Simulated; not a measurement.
# PbSe, r2SCAN: a self-consistent calculation at fixed positions

Program: an electronic-structure code (development build), plane waves with its own PAW datasets. The cell is a known structure type with other elements put in, then strained and with its atoms displaced. It was generated, and needn't be a real material.

## Input

Lengths are in Å, energies in eV and positions fractional. Keys for the starting density, mixing and convergence are left out.

```yaml
crystal:
  lattice:
    - [-0.001457, 3.144952, 3.178048]
    - [3.105511, 0.003345, 3.173246]
    - [3.113985, 3.148624, -0.005129]
  atoms:
    - { symbol: Pb, position: [0.007746, 0.996146, 0.974567] }
    - { symbol: Se, position: [0.617135, 0.442181, 0.434954] }
kpoints:
  mp_grid: { grid: [5, 5, 5], shift: [0.0, 0.0, 0.0] }
magnetization:
  spin_polarized: false
scf:
  occupations: { method: fermi_dirac }
  lower_state_search: "off"
hamiltonian:
  pseudopotentials: { kind: paw }
  xc: r2scan
basis:
  ecutwfc: 500
```

## Result

- Free energy: -17400.2829 eV per cell, -8700.1415 eV per atom (its zero depends on the PAW datasets)
- Energy extrapolated to zero smearing: -17400.2829 eV per cell
- Valence electrons: 30
- k-points at the start of the run: 63
- Spin: not polarised

Electrons near each atom are the smooth valence density's integral over a sphere (radii in Å: Pb 1.40, Se 1.40). The spheres may overlap, only waves up to 11 Å⁻¹ are summed, and the values aren't ionic charges.

| Atom | Electrons |
|---|---|
| Pb 1 | 11.84 |
| Se 2 | 14.99 |

Long-wave Fourier components of the smooth valence density, as its integral over the cell times exp(-iG·r), in electrons:

| h k l | d, Å | Re | Im |
|---|---|---|---|
| 0 0 1 | 3.637 | -2.49 | -3.44 |
| 1 0 0 | 3.632 | -0.21 | 7.72 |
| 1 1 1 | 3.629 | -3.46 | 0.75 |
| 0 1 0 | 3.624 | -2.58 | -4.10 |
| 1 1 0 | 3.178 | 18.4 | -4.34 |
| 1 0 1 | 3.145 | 18.4 | -2.79 |
| 0 1 1 | 3.111 | 15.6 | 9.26 |
| 0 1 -1 | 2.236 | 13.7 | -1.09 |
| 2 1 1 | 2.235 | 11.7 | -5.12 |
| 1 0 -1 | 2.227 | 8.56 | -8.90 |
| 1 2 1 | 2.220 | 12.9 | 4.15 |
| 1 1 2 | 2.214 | 12.6 | 5.16 |
| 1 -1 0 | 2.209 | 8.92 | -7.98 |
| 1 1 -1 | 1.913 | -1.32 | 4.45 |

This state isn't known to be the ground state.
